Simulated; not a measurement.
# Pd2Se6Cs2, r2SCAN: a self-consistent calculation at fixed positions

Program: an electronic-structure code (development build), plane waves with its own PAW datasets. The cell is a known structure type with other elements put in, at an estimated volume. It was generated, and needn't be a real material.

## Input

Lengths are in Å, energies in eV and positions fractional. Keys for the starting density, mixing and convergence are left out.

```yaml
crystal:
  lattice:
    - [0.0, 7.43324304, 0.0]
    - [7.43324304, 0.0, 0.0]
    - [3.71662202, 3.71662202, -5.4250832]
  atoms:
    - { symbol: Pd, position: [0.0, 0.0, 0.0] }
    - { symbol: Pd, position: [0.5, 0.5, 0.0] }
    - { symbol: Se, position: [0.2258, 0.2258, 0.0] }
    - { symbol: Se, position: [0.2258, 0.7742, 0.0] }
    - { symbol: Se, position: [0.7742, 0.7742, 0.0] }
    - { symbol: Se, position: [0.7742, 0.2258, 0.0] }
    - { symbol: Se, position: [0.7139, 0.7139, 0.5722] }
    - { symbol: Se, position: [0.2861, 0.2861, 0.4278] }
    - { symbol: Cs, position: [0.75, 0.25, 0.5] }
    - { symbol: Cs, position: [0.25, 0.75, 0.5] }
kpoints:
  mp_grid: { grid: [3, 3, 4], shift: [0.5, 0.5, 0.0] }
magnetization:
  spin_polarized: false
scf:
  occupations: { method: fermi_dirac }
  lower_state_search: "off"
hamiltonian:
  pseudopotentials: { kind: paw }
  xc: r2scan
basis:
  ecutwfc: 500
```

## Result

- Free energy: -58213.8704 eV per cell, -5821.3870 eV per atom (its zero depends on the PAW datasets)
- Energy extrapolated to zero smearing: -58213.6460 eV per cell
- Valence electrons: 150
- k-points at the start of the run: 14
- Spin: not polarised

Electrons near each atom are the smooth valence density's integral over a sphere (radii in Å: Pd 1.40, Se 1.40, Cs 1.40). The spheres may overlap, only waves up to 11 Å⁻¹ are summed, and the values aren't ionic charges.

| Atom | Electrons |
|---|---|
| Pd 1 | 17.51 |
| Pd 2 | 17.24 |
| Se 3 | 14.85 |
| Se 4 | 14.85 |
| Se 5 | 14.85 |
| Se 6 | 14.85 |
| Se 7 | 14.89 |
| Se 8 | 14.89 |
| Cs 9 | 6.71 |
| Cs 10 | 6.71 |

Long-wave Fourier components of the smooth valence density, as its integral over the cell times exp(-iG·r), in electrons:

| h k l | d, Å | Re | Im |
|---|---|---|---|
| 0 1 0 | 6.132 | 2.25 | 0.00 |
| 0 1 1 | 6.132 | 2.25 | 0.00 |
| 1 0 0 | 6.132 | 2.25 | 0.00 |
| 1 0 1 | 6.132 | 2.25 | 0.00 |
| 0 0 1 | 5.425 | 49.4 | 0.00 |
| 1 1 1 | 5.256 | 47.7 | 0.00 |
| 1 -1 0 | 5.256 | 47.7 | 0.00 |
| 1 1 0 | 3.775 | 14.4 | 0.00 |
| 1 1 2 | 3.775 | 14.4 | 0.00 |
| 1 -1 1 | 3.775 | 14.4 | 0.00 |
| 1 -1 -1 | 3.775 | 14.4 | 0.00 |
| 0 2 1 | 3.717 | 12.9 | 0.00 |
| 2 0 1 | 3.717 | 12.9 | 0.00 |
| 0 1 2 | 3.252 | 21.3 | 0.00 |

This state isn't known to be the ground state.
